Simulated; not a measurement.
# Ga2Mo6, r2SCAN: a self-consistent calculation at fixed positions

Program: an electronic-structure code (development build), plane waves with its own PAW datasets. The cell matches entry 4003988 of the Crystallography Open Database, at 1.050 times its volume per atom.

## Input

Lengths are in Å, energies in eV and positions fractional. Keys for the starting density, mixing and convergence are left out.

```yaml
crystal:
  lattice:
    - [5.01940468, 0.0, 0.0]
    - [0.0, 5.01940468, 0.0]
    - [0.0, 0.0, 5.01940468]
  atoms:
    - { symbol: Ga, position: [0.0, 0.0, 0.0] }
    - { symbol: Ga, position: [0.5, 0.5, 0.5] }
    - { symbol: Mo, position: [0.25, 0.0, 0.5] }
    - { symbol: Mo, position: [0.5, 0.75, 0.0] }
    - { symbol: Mo, position: [0.75, 0.0, 0.5] }
    - { symbol: Mo, position: [0.5, 0.25, 0.0] }
    - { symbol: Mo, position: [0.0, 0.5, 0.75] }
    - { symbol: Mo, position: [0.0, 0.5, 0.25] }
kpoints:
  mp_grid: { grid: [4, 4, 4], shift: [0.0, 0.0, 0.0] }
magnetization:
  spin_polarized: false
scf:
  occupations: { method: fermi_dirac }
  lower_state_search: "off"
hamiltonian:
  pseudopotentials: { kind: paw }
  xc: r2scan
basis:
  ecutwfc: 500
```

## Result

- Free energy: -37387.3842 eV per cell, -4673.4230 eV per atom (its zero depends on the PAW datasets)
- Energy extrapolated to zero smearing: -37387.3294 eV per cell
- Valence electrons: 110
- k-points at the start of the run: 10
- Spin: not polarised

Electrons near each atom are the smooth valence density's integral over a sphere (radii in Å: Ga 1.40, Mo 1.40). The spheres may overlap, only waves up to 11 Å⁻¹ are summed, and the values aren't ionic charges.

| Atom | Electrons |
|---|---|
| Ga 1 | 12.46 |
| Ga 2 | 12.46 |
| Mo 3 | 12.70 |
| Mo 4 | 12.70 |
| Mo 5 | 12.70 |
| Mo 6 | 12.70 |
| Mo 7 | 12.70 |
| Mo 8 | 12.70 |

Long-wave Fourier components of the smooth valence density, as its integral over the cell times exp(-iG·r), in electrons:

| h k l | d, Å | Re | Im |
|---|---|---|---|
| 0 1 1 | 3.549 | 1.79 | 0.00 |
| 0 1 -1 | 3.549 | 1.79 | 0.00 |
| 1 0 1 | 3.549 | 1.79 | 0.00 |
| 1 0 -1 | 3.549 | 1.79 | 0.00 |
| 1 1 0 | 3.549 | 1.79 | 0.00 |
| 1 -1 0 | 3.549 | 1.79 | 0.00 |
| 0 0 2 | 2.510 | 28.8 | 0.00 |
| 0 2 0 | 2.510 | 28.8 | 0.00 |
| 2 0 0 | 2.510 | 28.8 | 0.00 |
| 0 1 2 | 2.245 | 20.9 | 0.00 |
| 0 1 -2 | 2.245 | 20.9 | 0.00 |
| 0 2 1 | 2.245 | -20.9 | 0.00 |
| 0 2 -1 | 2.245 | -20.9 | 0.00 |
| 1 0 2 | 2.245 | -20.9 | 0.00 |

This state isn't known to be the ground state.
